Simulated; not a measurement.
# C2V2O8, PBEsol: a self-consistent calculation at fixed positions

Program: an electronic-structure code (development build), plane waves with its own PAW datasets. The cell is a known structure type with other elements put in, at an estimated volume. It was generated, and needn't be a real material.

## Input

Lengths are in Å, energies in eV and positions fractional. Keys for the starting density, mixing and convergence are left out.

```yaml
crystal:
  lattice:
    - [-3.09944358, 3.09944358, 2.79715855]
    - [3.09944358, -3.09944358, 2.79715855]
    - [3.09944358, 3.09944358, -2.79715855]
  atoms:
    - { symbol: C, position: [0.375, 0.625, 0.75] }
    - { symbol: C, position: [0.625, 0.375, 0.25] }
    - { symbol: V, position: [0.875, 0.125, 0.75] }
    - { symbol: V, position: [0.125, 0.875, 0.25] }
    - { symbol: O, position: [0.2627, 0.1964, 0.0663] }
    - { symbol: O, position: [0.1964, 0.6301, 0.9337] }
    - { symbol: O, position: [0.6301, 0.1964, 0.4337] }
    - { symbol: O, position: [0.1964, 0.2627, 0.5663] }
    - { symbol: O, position: [0.7373, 0.8036, 0.9337] }
    - { symbol: O, position: [0.8036, 0.7373, 0.4337] }
    - { symbol: O, position: [0.3699, 0.8036, 0.5663] }
    - { symbol: O, position: [0.8036, 0.3699, 0.0663] }
kpoints:
  mp_grid: { grid: [4, 4, 4], shift: [0.5, 0.5, 0.5] }
magnetization:
  spin_polarized: false
scf:
  occupations: { method: fermi_dirac }
  lower_state_search: "off"
hamiltonian:
  pseudopotentials: { kind: paw }
  xc: pbesol
basis:
  ecutwfc: 420
```

## Result

- Free energy: -10746.7657 eV per cell, -895.5638 eV per atom (its zero depends on the PAW datasets)
- Energy extrapolated to zero smearing: -10746.6053 eV per cell
- Valence electrons: 82
- k-points at the start of the run: 11
- Spin: not polarised

Electrons near each atom are the smooth valence density's integral over a sphere (radii in Å: C 1.06, V 1.40, O 0.95). The spheres may overlap, only waves up to 11 Å⁻¹ are summed, and the values aren't ionic charges.

| Atom | Electrons |
|---|---|
| C 1 | 4.36 |
| C 2 | 4.36 |
| V 3 | 12.71 |
| V 4 | 12.71 |
| O 5 | 5.72 |
| O 6 | 5.72 |
| O 7 | 5.72 |
| O 8 | 5.72 |
| O 9 | 5.72 |
| O 10 | 5.72 |
| O 11 | 5.72 |
| O 12 | 5.72 |

Long-wave Fourier components of the smooth valence density, as its integral over the cell times exp(-iG·r), in electrons:

| h k l | d, Å | Re | Im |
|---|---|---|---|
| 0 1 0 | 4.153 | 9.12 | 0.00 |
| 0 1 -1 | 4.153 | -9.12 | 0.00 |
| 1 0 0 | 4.153 | 9.12 | 0.00 |
| 1 0 -1 | 4.153 | 9.12 | 0.00 |
| 1 -1 1 | 3.099 | -26.3 | 0.00 |
| 1 -1 -1 | 3.099 | 26.3 | 0.00 |
| 0 1 1 | 2.484 | -1.34 | 0.00 |
| 0 1 -2 | 2.484 | 1.34 | 0.00 |
| 1 0 1 | 2.484 | 1.34 | 0.00 |
| 1 0 -2 | 2.484 | 1.34 | 0.00 |
| 1 -2 0 | 2.484 | 1.34 | 0.00 |
| 1 -2 1 | 2.484 | 1.34 | 0.00 |
| 2 -1 0 | 2.484 | 1.34 | 0.00 |
| 2 -1 -1 | 2.484 | -1.34 | 0.00 |

This state isn't known to be the ground state.
